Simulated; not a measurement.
# K5Mg3F12, PBE: a self-consistent calculation at fixed positions

Program: an electronic-structure code (development build), plane waves with its own PAW datasets. The cell is a crystal's, with a point defect. It was generated, and needn't be a real material.

## Input

Lengths are in Å, energies in eV and positions fractional. Keys for the starting density, mixing and convergence are left out.

```yaml
crystal:
  lattice:
    - [3.98009293, 3.98009293, 0.0]
    - [-3.98009293, 3.98009293, 0.0]
    - [0.0, 0.0, 7.96018587]
  atoms:
    - { symbol: K, position: [0.0, 0.0, 0.0] }
    - { symbol: Mg, position: [0.0, 0.0, 0.5] }
    - { symbol: Mg, position: [0.5, 0.5, 0.0] }
    - { symbol: Mg, position: [0.5, 0.5, 0.5] }
    - { symbol: F, position: [0.253279794, 0.746720206, 0.0], spin: 0.1667 }
    - { symbol: F, position: [0.25, 0.75, 0.5] }
    - { symbol: F, position: [0.746720206, 0.253279794, 0.0], spin: 0.1667 }
    - { symbol: F, position: [0.75, 0.25, 0.5] }
    - { symbol: F, position: [0.253279794, 0.253279794, 0.0], spin: 0.1667 }
    - { symbol: F, position: [0.25, 0.25, 0.5] }
    - { symbol: F, position: [0.746720206, 0.746720206, 0.0], spin: 0.1667 }
    - { symbol: F, position: [0.75, 0.75, 0.5] }
    - { symbol: F, position: [0.0, 0.0, 0.253279794], spin: 0.1667 }
    - { symbol: F, position: [0.0, 0.0, 0.746720206], spin: 0.1667 }
    - { symbol: F, position: [0.5, 0.5, 0.25] }
    - { symbol: F, position: [0.5, 0.5, 0.75] }
    - { symbol: K, position: [0.5, 0.0, 0.25] }
    - { symbol: K, position: [0.5, 0.0, 0.75] }
    - { symbol: K, position: [0.0, 0.5, 0.25] }
    - { symbol: K, position: [0.0, 0.5, 0.75] }
kpoints:
  mp_grid: { grid: [3, 3, 3], shift: [0.0, 0.0, 0.5] }
magnetization:
  spin_polarized: true
scf:
  occupations: { method: fermi_dirac, width: 0.0136 }
hamiltonian:
  pseudopotentials: { kind: paw }
  xc: pbe
basis:
  ecutwfc: 420
```

## Result

- Free energy: -23181.9512 eV per cell, -1159.0976 eV per atom (its zero depends on the PAW datasets)
- Energy extrapolated to zero smearing: -23181.9463 eV per cell
- Valence electrons: 159
- k-points at the start of the run: 6
- Spin: collinear
- Total spin moment of the cell: about 1.0 μB

Electrons near each atom are the smooth valence density's integral over a sphere (radii in Å: K 1.40, Mg 1.40, F 0.96). The spheres may overlap, only waves up to 11 Å⁻¹ are summed, and the values aren't ionic charges. The spin moments are the program's own, from other spheres that don't overlap.

| Atom | Electrons | Spin moment, μB |
|---|---|---|
| K 1 | 9.03 | 0.15 |
| Mg 2 | 9.98 | 0.00 |
| Mg 3 | 10.06 | 0.00 |
| Mg 4 | 9.92 | 0.00 |
| F 5 | 6.73 | 0.13 |
| F 6 | 6.76 | 0.01 |
| F 7 | 6.73 | 0.13 |
| F 8 | 6.76 | 0.01 |
| F 9 | 6.73 | 0.13 |
| F 10 | 6.76 | 0.01 |
| F 11 | 6.73 | 0.13 |
| F 12 | 6.76 | 0.01 |
| F 13 | 6.74 | 0.11 |
| F 14 | 6.74 | 0.11 |
| F 15 | 6.76 | 0.01 |
| F 16 | 6.76 | 0.01 |
| K 17 | 7.87 | 0.00 |
| K 18 | 7.87 | 0.00 |
| K 19 | 7.87 | 0.00 |
| K 20 | 7.87 | 0.00 |

Long-wave Fourier components of the smooth valence density, as its integral over the cell times exp(-iG·r), in electrons:

| h k l | d, Å | Re | Im |
|---|---|---|---|
| 0 0 1 | 7.960 | -1.42 | 0.00 |
| 0 1 0 | 5.629 | -1.81 | 0.00 |
| 1 0 0 | 5.629 | -1.81 | 0.00 |
| 0 1 1 | 4.596 | -2.21 | 0.00 |
| 0 1 -1 | 4.596 | -2.21 | 0.00 |
| 1 0 1 | 4.596 | -2.21 | 0.00 |
| 1 0 -1 | 4.596 | -2.21 | 0.00 |
| 0 0 2 | 3.980 | 29.7 | 0.00 |
| 1 1 0 | 3.980 | 29.7 | 0.00 |
| 1 -1 0 | 3.980 | 29.7 | 0.00 |
| 1 1 1 | 3.560 | -1.92 | 0.00 |
| 1 1 -1 | 3.560 | -1.92 | 0.00 |
| 1 -1 1 | 3.560 | -1.92 | 0.00 |
| 1 -1 -1 | 3.560 | -1.92 | 0.00 |

This state isn't known to be the ground state.
